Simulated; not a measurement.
# Ga4La2, PBE: a self-consistent calculation at fixed positions

Program: an electronic-structure code (development build), plane waves with its own PAW datasets. The cell is a known structure type with other elements put in, then strained and with its atoms displaced. It was generated, and needn't be a real material.

## Input

Lengths are in Å, energies in eV and positions fractional. Keys for the starting density, mixing and convergence are left out.

```yaml
crystal:
  lattice:
    - [-0.00088, 4.187577, 4.189823]
    - [4.186298, -0.000827, 4.189769]
    - [4.18592, 4.187145, -0.000448]
  atoms:
    - { symbol: Ga, position: [0.649292, 0.619702, 0.622371] }
    - { symbol: Ga, position: [0.134357, 0.606019, 0.647202] }
    - { symbol: Ga, position: [0.64686, 0.59047, 0.131262] }
    - { symbol: Ga, position: [0.634586, 0.157979, 0.595446] }
    - { symbol: La, position: [0.965719, 0.004728, 0.03491] }
    - { symbol: La, position: [0.27238, 0.24699, 0.221871] }
kpoints:
  mp_grid: { grid: [4, 4, 4], shift: [0.0, 0.0, 0.0] }
magnetization:
  spin_polarized: false
scf:
  occupations: { method: cold, width: 0.0316 }
  lower_state_search: "off"
hamiltonian:
  pseudopotentials: { kind: paw }
  xc: pbe
basis:
  ecutwfc: 420
```

## Result

- Free energy: -27635.3366 eV per cell, -4605.8894 eV per atom (its zero depends on the PAW datasets)
- Energy extrapolated to zero smearing: -27635.3364 eV per cell
- Valence electrons: 74
- k-points at the start of the run: 36
- Spin: not polarised

Electrons near each atom are the smooth valence density's integral over a sphere (radii in Å: Ga 1.40, La 1.40). The spheres may overlap, only waves up to 11 Å⁻¹ are summed, and the values aren't ionic charges.

| Atom | Electrons |
|---|---|
| Ga 1 | 11.86 |
| Ga 2 | 11.86 |
| Ga 3 | 11.90 |
| Ga 4 | 11.90 |
| La 5 | 8.24 |
| La 6 | 8.18 |

Long-wave Fourier components of the smooth valence density, as its integral over the cell times exp(-iG·r), in electrons:

| h k l | d, Å | Re | Im |
|---|---|---|---|
| 1 0 0 | 4.837 | -7.31 | 12.3 |
| 0 1 0 | 4.837 | -12.9 | 3.80 |
| 0 0 1 | 4.836 | -8.07 | 6.14 |
| 1 1 1 | 4.835 | -9.11 | -8.68 |
| 1 1 0 | 4.190 | 1.67 | 1.65 |
| 1 0 1 | 4.188 | 3.84 | -0.45 |
| 0 1 1 | 4.186 | -1.42 | -2.94 |
| 0 1 -1 | 2.962 | 8.17 | 3.71 |
| 2 1 1 | 2.962 | 7.81 | 1.77 |
| 1 0 -1 | 2.962 | 6.73 | -3.11 |
| 1 2 1 | 2.961 | 7.71 | 5.88 |
| 1 -1 0 | 2.961 | 6.99 | -4.14 |
| 1 1 2 | 2.960 | 7.14 | -0.34 |
| 2 1 0 | 2.526 | 15.0 | 15.5 |

This state isn't known to be the ground state.
